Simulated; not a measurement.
# SbS4Na3, PBE with spin-orbit coupling: a self-consistent calculation at fixed positions

Program: an electronic-structure code (development build), plane waves with its own PAW datasets. The cell is a known structure type with other elements put in, then strained and with its atoms displaced. It was generated, and needn't be a real material.

## Input

Lengths are in Å, energies in eV and positions fractional. Keys for the starting density, mixing and convergence are left out.

```yaml
crystal:
  lattice:
    - [-3.427533, 3.353396, 3.524749]
    - [3.32747, -3.442056, 3.513347]
    - [3.56711, 3.581633, -3.613409]
  atoms:
    - { symbol: Sb, position: [0.009129, 0.00036, 0.006103] }
    - { symbol: S, position: [0.379546, 0.373545, 0.375667] }
    - { symbol: S, position: [0.614981, 0.997711, 0.000803] }
    - { symbol: S, position: [0.000429, 0.004211, 0.625748] }
    - { symbol: S, position: [0.006709, 0.628912, 0.001977] }
    - { symbol: Na, position: [0.000963, 0.496449, 0.498434] }
    - { symbol: Na, position: [0.499286, 0.007406, 0.497284] }
    - { symbol: Na, position: [0.511784, 0.502301, 0.004457] }
kpoints:
  mp_grid: { grid: [4, 4, 4], shift: [0.5, 0.0, 0.5] }
magnetization:
  noncollinear: true
  spin_orbit: true
scf:
  occupations: { method: gaussian, width: 0.0895 }
hamiltonian:
  pseudopotentials: { kind: paw_fr }
  xc: pbe
basis:
  ecutwfc: 420
```

## Result

- Free energy: -14559.9839 eV per cell, -1819.9980 eV per atom (its zero depends on the PAW datasets)
- Energy extrapolated to zero smearing: -14559.9839 eV per cell
- Valence electrons: 66
- k-points at the start of the run: 32
- Spin: spinor wavefunctions, with every site's spin moment under 0.01 μB

Electrons near each atom are the smooth valence density's integral over a sphere (radii in Å: Sb 1.40, S 1.32, Na 1.40). The spheres may overlap, only waves up to 11 Å⁻¹ are summed, and the values aren't ionic charges.

| Atom | Electrons |
|---|---|
| Sb 1 | 13.59 |
| S 2 | 5.47 |
| S 3 | 5.38 |
| S 4 | 5.36 |
| S 5 | 5.50 |
| Na 6 | 8.27 |
| Na 7 | 8.29 |
| Na 8 | 8.26 |

Long-wave Fourier components of the smooth valence density, as the integral over the cell of the density times exp(-iG·r), in electrons:

| h k l | d, Å | Re | Im |
|---|---|---|---|
| 0 1 -1 | 4.998 | 6.71 | 1.17 |
| 1 0 -1 | 4.992 | 6.50 | -0.31 |
| 0 0 1 | 4.985 | 6.70 | -0.93 |
| 1 0 0 | 4.877 | 6.32 | -0.49 |
| 0 1 0 | 4.854 | 6.73 | -0.45 |
| 1 -1 0 | 4.791 | 6.30 | -1.43 |
| 1 1 -1 | 3.517 | 21.3 | -0.98 |
| 1 -1 1 | 3.465 | 21.1 | -1.17 |
| 1 -1 -1 | 3.444 | 21.5 | -0.51 |
| 1 1 -2 | 2.927 | 0.92 | 6.70 |
| 0 1 -2 | 2.910 | 0.86 | 6.13 |
| 1 0 -2 | 2.903 | 0.81 | 6.41 |
| 2 0 -1 | 2.838 | 1.05 | -7.26 |
| 1 0 1 | 2.835 | 0.86 | 5.71 |

This state isn't known to be the ground state.
